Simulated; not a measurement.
# Re2Li4F6, a composed functional: a self-consistent calculation at fixed positions

Program: an electronic-structure code (development build), plane waves with its own PAW datasets. The cell is a known structure type with other elements put in, at an estimated volume. It was generated, and needn't be a real material.

## Input

Lengths are in Å, energies in eV and positions fractional. Keys for the starting density, mixing and convergence are left out.

```yaml
crystal:
  lattice:
    - [5.25823713, 0.0, 0.0]
    - [-2.62911856, 4.55376793, 0.0]
    - [-2.62911856, 1.51791893, 5.21405398]
  atoms:
    - { symbol: Re, position: [0.0, 0.0, 0.0] }
    - { symbol: Re, position: [0.5, 0.5, 0.5] }
    - { symbol: Li, position: [0.312, 0.688, 0.936] }
    - { symbol: Li, position: [0.812, 0.188, 0.436] }
    - { symbol: Li, position: [0.169, 0.831, 0.507] }
    - { symbol: Li, position: [0.669, 0.331, 0.007] }
    - { symbol: F, position: [0.8971, 0.7369, 0.7653] }
    - { symbol: F, position: [0.2631, 0.3949, 0.7653] }
    - { symbol: F, position: [0.6051, 0.1029, 0.7653] }
    - { symbol: F, position: [0.7631, 0.6029, 0.2653] }
    - { symbol: F, position: [0.1051, 0.2369, 0.2653] }
    - { symbol: F, position: [0.3971, 0.8949, 0.2653] }
kpoints:
  mp_grid: { grid: [4, 4, 4], shift: [0.0, 0.0, 0.5] }
magnetization:
  spin_polarized: false
scf:
  occupations: { method: fermi_dirac, width: 0.0658 }
  lower_state_search: "off"
hamiltonian:
  pseudopotentials: { kind: paw }
  xc: { exchange: { b88: 0.59, pbe: 0.41 }, correlation: lyp }
basis:
  ecutwfc: 420
```

## Result

- Free energy: -27431.8586 eV per cell, -2285.9882 eV per atom (its zero depends on the PAW datasets)
- Energy extrapolated to zero smearing: -27431.8006 eV per cell
- Valence electrons: 84
- k-points at the start of the run: 10
- Spin: not polarised

Electrons near each atom are the smooth valence density's integral over a sphere (radii in Å: Re 1.40, Li 1.40, F 0.96). The spheres may overlap, only waves up to 11 Å⁻¹ are summed, and the values aren't ionic charges.

| Atom | Electrons |
|---|---|
| Re 1 | 13.84 |
| Re 2 | 13.84 |
| Li 3 | 2.97 |
| Li 4 | 2.97 |
| Li 5 | 3.03 |
| Li 6 | 3.03 |
| F 7 | 6.76 |
| F 8 | 6.76 |
| F 9 | 6.76 |
| F 10 | 6.76 |
| F 11 | 6.76 |
| F 12 | 6.76 |

Long-wave Fourier components of the smooth valence density, as its integral over the cell times exp(-iG·r), in electrons:

| h k l | d, Å | Re | Im |
|---|---|---|---|
| 0 1 1 | 3.935 | 18.3 | -1.77 |
| 1 0 -1 | 3.935 | 18.3 | 1.77 |
| 1 -1 0 | 3.935 | 18.3 | -1.77 |
| 0 1 -1 | 2.967 | 12.5 | 0.99 |
| 1 0 1 | 2.967 | 12.5 | -0.99 |
| 1 -1 -2 | 2.967 | 12.5 | 0.99 |
| 1 1 0 | 2.629 | 6.24 | 0.00 |
| 1 -2 -1 | 2.629 | 6.24 | 0.00 |
| 2 -1 -1 | 2.629 | 6.24 | 0.00 |
| 0 0 2 | 2.607 | -9.23 | 8.02 |
| 1 1 -1 | 2.348 | 23.4 | 2.26 |
| 1 -2 0 | 2.348 | -23.4 | 2.26 |
| 1 1 1 | 2.348 | -23.4 | 2.26 |
| 1 -2 -2 | 2.348 | 23.4 | 2.26 |

This state isn't known to be the ground state.
